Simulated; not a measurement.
# TmO4Sb2Cl, PBE: a self-consistent calculation at fixed positions

Program: an electronic-structure code (development build), plane waves with its own PAW datasets. The cell is a known structure type with other elements put in, then strained and with its atoms displaced. It was generated, and needn't be a real material.

## Input

Lengths are in Å, energies in eV and positions fractional. Keys for the starting density, mixing and convergence are left out.

```yaml
crystal:
  lattice:
    - [3.636221, 0.107008, -0.126516]
    - [0.107008, 3.922581, 0.052325]
    - [-0.292369, 0.120919, 8.755904]
  atoms:
    - { symbol: Tm, position: [0.011616, 0.030107, 0.021899] }
    - { symbol: O, position: [0.487712, 0.05851, 0.833674] }
    - { symbol: O, position: [0.998138, 0.492933, 0.86092] }
    - { symbol: O, position: [0.486479, 0.987943, 0.145591] }
    - { symbol: O, position: [0.99638, 0.502765, 0.143322] }
    - { symbol: Sb, position: [0.525306, 0.529898, 0.719621] }
    - { symbol: Sb, position: [0.501789, 0.498726, 0.284228] }
    - { symbol: Cl, position: [0.976594, 0.993562, 0.503183] }
kpoints:
  mp_grid: { grid: [5, 5, 2], shift: [0.0, 0.5, 0.5] }
magnetization:
  spin_polarized: false
scf:
  occupations: { method: fermi_dirac }
  lower_state_search: "off"
hamiltonian:
  pseudopotentials: { kind: paw }
  xc: pbe
basis:
  ecutwfc: 420
```

## Result

- Free energy: -29232.6325 eV per cell, -3654.0791 eV per atom (its zero depends on the PAW datasets)
- Energy extrapolated to zero smearing: -29232.4098 eV per cell
- Valence electrons: 84
- k-points at the start of the run: 25
- Spin: not polarised

Electrons near each atom are the smooth valence density's integral over a sphere (radii in Å: Tm 1.40, O 0.95, Sb 1.40, Cl 1.28). The spheres may overlap, only waves up to 11 Å⁻¹ are summed, and the values aren't ionic charges.

| Atom | Electrons |
|---|---|
| Tm 1 | 21.26 |
| O 2 | 5.65 |
| O 3 | 5.68 |
| O 4 | 5.76 |
| O 5 | 5.73 |
| Sb 6 | 13.03 |
| Sb 7 | 12.88 |
| Cl 8 | 6.18 |

Long-wave Fourier components of the smooth valence density, as its integral over the cell times exp(-iG·r), in electrons:

| h k l | d, Å | Re | Im |
|---|---|---|---|
| 0 0 1 | 8.738 | 23.2 | -2.37 |
| 0 0 2 | 4.369 | -3.44 | -5.22 |
| 0 1 0 | 3.916 | 1.26 | -2.89 |
| 1 0 0 | 3.626 | 1.77 | 0.45 |
| 0 1 1 | 3.615 | 15.4 | -6.47 |
| 0 1 -1 | 3.534 | 15.8 | -2.52 |
| 1 0 -1 | 3.434 | 18.9 | 0.16 |
| 1 0 1 | 3.269 | 15.6 | -4.94 |
| 0 1 2 | 2.961 | 34.4 | -8.84 |
| 0 0 3 | 2.913 | 4.27 | -7.74 |
| 1 0 -2 | 2.890 | 35.0 | 2.52 |
| 0 1 -2 | 2.873 | 29.9 | 2.03 |
| 1 1 0 | 2.741 | 16.5 | -5.81 |
| 1 0 2 | 2.700 | 33.2 | -5.59 |

This state isn't known to be the ground state.
